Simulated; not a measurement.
# Rh3Hf, r2SCAN: a self-consistent calculation at fixed positions

Program: an electronic-structure code (development build), plane waves with its own PAW datasets. The cell is a known structure type with other elements put in, then strained and with its atoms displaced. It was generated, and needn't be a real material.

## Input

Lengths are in Å, energies in eV and positions fractional. Keys for the starting density, mixing and convergence are left out.

```yaml
crystal:
  lattice:
    - [3.719579, 0.050624, -0.015885]
    - [0.050624, 3.799946, -0.00334]
    - [-0.015885, -0.00334, 3.74615]
  atoms:
    - { symbol: Rh, position: [0.980477, 0.515405, 0.50317] }
    - { symbol: Rh, position: [0.491626, 0.991262, 0.506013] }
    - { symbol: Rh, position: [0.485451, 0.507024, 0.996884] }
    - { symbol: Hf, position: [0.990679, 0.99202, 0.011374] }
kpoints:
  mp_grid: { grid: [5, 5, 5], shift: [0.5, 0.0, 0.5] }
magnetization:
  spin_polarized: false
scf:
  occupations: { method: fermi_dirac }
  lower_state_search: "off"
hamiltonian:
  pseudopotentials: { kind: paw }
  xc: r2scan
basis:
  ecutwfc: 500
```

## Result

- Free energy: -34981.0957 eV per cell, -8745.2739 eV per atom (its zero depends on the PAW datasets)
- Energy extrapolated to zero smearing: -34981.0575 eV per cell
- Valence electrons: 77
- k-points at the start of the run: 63
- Spin: not polarised

Electrons near each atom are the smooth valence density's integral over a sphere (radii in Å: Rh 1.40, Hf 1.40). The spheres may overlap, only waves up to 11 Å⁻¹ are summed, and the values aren't ionic charges.

| Atom | Electrons |
|---|---|
| Rh 1 | 16.85 |
| Rh 2 | 16.86 |
| Rh 3 | 16.84 |
| Hf 4 | 24.62 |

Long-wave Fourier components of the smooth valence density, as its integral over the cell times exp(-iG·r), in electrons:

| h k l | d, Å | Re | Im |
|---|---|---|---|
| 0 1 0 | 3.799 | 7.31 | 3.49 |
| 0 0 1 | 3.746 | 7.20 | -0.45 |
| 1 0 0 | 3.719 | 7.17 | 0.88 |
| 1 1 0 | 2.694 | 6.37 | 0.93 |
| 0 1 -1 | 2.670 | 6.30 | 0.94 |
| 0 1 1 | 2.665 | 6.32 | -1.38 |
| 1 0 -1 | 2.650 | 6.32 | 0.89 |
| 1 0 1 | 2.628 | 6.46 | -2.09 |
| 1 -1 0 | 2.622 | 6.48 | -0.64 |
| 1 1 -1 | 2.195 | 36.0 | 4.07 |
| 1 1 1 | 2.180 | 35.9 | 1.57 |
| 1 -1 -1 | 2.153 | 35.1 | 3.93 |
| 1 -1 1 | 2.143 | 34.9 | 1.48 |
| 0 2 0 | 1.899 | 29.5 | 0.09 |

This state isn't known to be the ground state.
